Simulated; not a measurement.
# Lu2Co4, r2SCAN: a self-consistent calculation at fixed positions

Program: an electronic-structure code (development build), plane waves with its own PAW datasets. The cell matches entry 1524387 of the Crystallography Open Database, at 0.999 times its volume per atom.

## Input

Lengths are in Å, energies in eV and positions fractional. Keys for the starting density, mixing and convergence are left out.

```yaml
crystal:
  lattice:
    - [0.0, 3.560629, 3.560629]
    - [3.560629, 0.0, 3.560629]
    - [3.560629, 3.560629, 0.0]
  atoms:
    - { symbol: Lu, position: [0.0, 0.0, 0.0] }
    - { symbol: Lu, position: [0.25, 0.25, 0.25] }
    - { symbol: Co, position: [0.625, 0.625, 0.625] }
    - { symbol: Co, position: [0.125, 0.625, 0.625] }
    - { symbol: Co, position: [0.625, 0.625, 0.125] }
    - { symbol: Co, position: [0.625, 0.125, 0.625] }
kpoints:
  mp_grid: { grid: [5, 5, 5], shift: [0.0, 0.0, 0.0] }
magnetization:
  spin_polarized: false
scf:
  occupations: { method: fermi_dirac, width: 0.0119 }
  lower_state_search: "off"
hamiltonian:
  pseudopotentials: { kind: paw }
  xc: r2scan
basis:
  ecutwfc: 500
```

## Result

- Free energy: -50013.6542 eV per cell, -8335.6090 eV per atom (its zero depends on the PAW datasets)
- Energy extrapolated to zero smearing: -50013.6529 eV per cell
- Valence electrons: 118
- k-points at the start of the run: 10
- Spin: not polarised

Electrons near each atom are the smooth valence density's integral over a sphere (radii in Å: Lu 1.40, Co 1.39). The spheres may overlap, only waves up to 11 Å⁻¹ are summed, and the values aren't ionic charges.

| Atom | Electrons |
|---|---|
| Lu 1 | 23.03 |
| Lu 2 | 23.03 |
| Co 3 | 16.87 |
| Co 4 | 16.87 |
| Co 5 | 16.87 |
| Co 6 | 16.87 |

Long-wave Fourier components of the smooth valence density, as its integral over the cell times exp(-iG·r), in electrons:

| h k l | d, Å | Re | Im |
|---|---|---|---|
| 0 0 1 | 4.112 | -0.33 | 0.33 |
| 0 1 0 | 4.112 | -0.33 | 0.33 |
| 1 0 0 | 4.112 | -0.33 | 0.33 |
| 1 1 1 | 4.112 | -0.33 | -0.33 |
| 0 1 -1 | 2.518 | 30.6 | 0.00 |
| 1 0 -1 | 2.518 | 30.6 | 0.00 |
| 1 1 2 | 2.518 | 30.6 | 0.00 |
| 1 2 1 | 2.518 | 30.6 | 0.00 |
| 1 -1 0 | 2.518 | 30.6 | 0.00 |
| 2 1 1 | 2.518 | 30.6 | 0.00 |
| 1 2 2 | 2.147 | 27.8 | -27.8 |
| 2 1 2 | 2.147 | 27.8 | -27.8 |
| 0 1 2 | 2.147 | 27.8 | 27.8 |
| 0 2 1 | 2.147 | 27.8 | 27.8 |

This state isn't known to be the ground state.
